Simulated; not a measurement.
# CeRh2Ge2, a composed functional +U: a self-consistent calculation at fixed positions

Program: an electronic-structure code (development build), plane waves with its own PAW datasets. The cell is a known structure type with other elements put in, then strained and with its atoms displaced. It was generated, and needn't be a real material.

## Input

Lengths are in Å, energies in eV and positions fractional. Keys for the starting density, mixing and convergence are left out.

```yaml
crystal:
  lattice:
    - [-0.100196, 3.993197, -0.04999]
    - [4.159028, -0.100196, -0.050291]
    - [2.092103, 2.008813, -5.398511]
  atoms:
    - { symbol: Ce, position: [0.988295, 0.044682, 0.980717] }
    - { symbol: Rh, position: [0.793957, 0.264497, 0.481125] }
    - { symbol: Rh, position: [0.263556, 0.781609, 0.488746] }
    - { symbol: Ge, position: [0.316905, 0.371311, 0.281819] }
    - { symbol: Ge, position: [0.628517, 0.627699, 0.76249] }
kpoints:
  mp_grid: { grid: [5, 5, 4], shift: [0.0, 0.0, 0.0] }
magnetization:
  spin_polarized: false
scf:
  occupations: { method: fermi_dirac }
hamiltonian:
  pseudopotentials: { kind: paw }
  xc: { exchange: r2scan, correlation: pbe }
  hubbard:
    projectors: all-electron-ortho-atomic
    sites: [{ species: Ce, l: f, u_eff: 6.69 }]
basis:
  ecutwfc: 500
```

## Result

- Free energy: -28023.4083 eV per cell, -5604.6817 eV per atom (its zero depends on the PAW datasets)
- Energy extrapolated to zero smearing: -28023.3422 eV per cell
- Valence electrons: 74
- k-points at the start of the run: 51
- Spin: not polarised

Electrons near each atom are the smooth valence density's integral over a sphere (radii in Å: Ce 1.40, Rh 1.40, Ge 1.40). The spheres may overlap, only waves up to 11 Å⁻¹ are summed, and the values aren't ionic charges.

| Atom | Electrons |
|---|---|
| Ce 1 | 9.24 |
| Rh 2 | 16.88 |
| Rh 3 | 16.59 |
| Ge 4 | 14.18 |
| Ge 5 | 13.31 |

Eigenvalues of the Hubbard occupation matrices (for one spin):

- Ce 1 4f: 0.00 0.01 0.01 0.01 0.01 0.01 0.38

Long-wave Fourier components of the smooth valence density, as its integral over the cell times exp(-iG·r), in electrons:

| h k l | d, Å | Re | Im |
|---|---|---|---|
| 0 0 1 | 5.346 | -22.0 | -1.51 |
| 0 1 1 | 3.905 | -10.4 | 1.06 |
| 0 1 0 | 3.840 | -7.72 | -2.01 |
| 1 0 1 | 3.768 | -13.0 | 0.79 |
| 1 0 0 | 3.707 | -3.40 | -1.99 |
| 1 -1 0 | 2.951 | 1.63 | 5.45 |
| 1 1 1 | 2.808 | 2.47 | 5.03 |
| 0 1 2 | 2.739 | 19.5 | -3.96 |
| 1 0 2 | 2.691 | 16.1 | -0.14 |
| 0 0 2 | 2.673 | 4.95 | 9.51 |
| 0 1 -1 | 2.672 | 16.3 | 0.72 |
| 1 0 -1 | 2.625 | 15.8 | 5.20 |
| 1 -1 1 | 2.585 | 23.4 | 2.61 |
| 1 -1 -1 | 2.583 | 17.5 | -2.95 |

This state isn't known to be the ground state.
